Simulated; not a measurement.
# S4Sn4, r2SCAN: a self-consistent calculation at fixed positions

Program: an electronic-structure code (development build), plane waves with its own PAW datasets. The cell is a known structure type with other elements put in, then strained and with its atoms displaced. It was generated, and needn't be a real material.

## Input

Lengths are in Å, energies in eV and positions fractional. Keys for the starting density, mixing and convergence are left out.

```yaml
crystal:
  lattice:
    - [10.939449, -0.099023, 0.17817]
    - [-0.036332, 4.068048, 0.015026]
    - [0.069583, 0.015994, 4.42044]
  atoms:
    - { symbol: S, position: [0.355781, 0.261088, 0.02298] }
    - { symbol: S, position: [0.153379, 0.742516, 0.52041] }
    - { symbol: S, position: [0.847278, 0.230731, 0.508611] }
    - { symbol: S, position: [0.638586, 0.786985, 0.017373] }
    - { symbol: Sn, position: [0.140204, 0.289173, 0.101423] }
    - { symbol: Sn, position: [0.376713, 0.734998, 0.619027] }
    - { symbol: Sn, position: [0.629402, 0.225694, 0.416097] }
    - { symbol: Sn, position: [0.877502, 0.778293, 0.895574] }
kpoints:
  mp_grid: { grid: [2, 5, 4], shift: [0.0, 0.5, 0.5] }
magnetization:
  spin_polarized: false
scf:
  occupations: { method: fermi_dirac }
  lower_state_search: "off"
hamiltonian:
  pseudopotentials: { kind: paw }
  xc: r2scan
basis:
  ecutwfc: 500
```

## Result

- Free energy: -27781.0906 eV per cell, -3472.6363 eV per atom (its zero depends on the PAW datasets)
- Energy extrapolated to zero smearing: -27781.0904 eV per cell
- Valence electrons: 80
- k-points at the start of the run: 20
- Spin: not polarised

Electrons near each atom are the smooth valence density's integral over a sphere (radii in Å: S 1.32, Sn 1.40). The spheres may overlap, only waves up to 11 Å⁻¹ are summed, and the values aren't ionic charges.

| Atom | Electrons |
|---|---|
| S 1 | 5.40 |
| S 2 | 5.34 |
| S 3 | 5.39 |
| S 4 | 5.32 |
| Sn 5 | 12.17 |
| Sn 6 | 12.11 |
| Sn 7 | 12.18 |
| Sn 8 | 12.07 |

Long-wave Fourier components of the smooth valence density, as the integral over the cell of the density times exp(-iG·r), in electrons:

| h k l | d, Å | Re | Im |
|---|---|---|---|
| 1 0 0 | 10.934 | -1.30 | -0.77 |
| 2 0 0 | 5.467 | -7.16 | 0.09 |
| 0 0 1 | 4.419 | -0.06 | 1.69 |
| 1 0 1 | 4.143 | 12.7 | -1.74 |
| 0 1 0 | 4.067 | 0.81 | 0.10 |
| 1 0 -1 | 4.052 | 13.2 | -2.08 |
| 1 -1 0 | 3.835 | -1.06 | 5.55 |
| 1 1 0 | 3.790 | -0.66 | 6.48 |
| 3 0 0 | 3.645 | -1.53 | 2.04 |
| 2 0 1 | 3.492 | -21.1 | 2.65 |
| 2 0 -1 | 3.384 | 20.7 | -0.42 |
| 2 -1 0 | 3.292 | 22.8 | -1.65 |
| 2 1 0 | 3.235 | -22.3 | 3.74 |
| 0 1 1 | 3.004 | -20.0 | 1.82 |

This state isn't known to be the ground state.
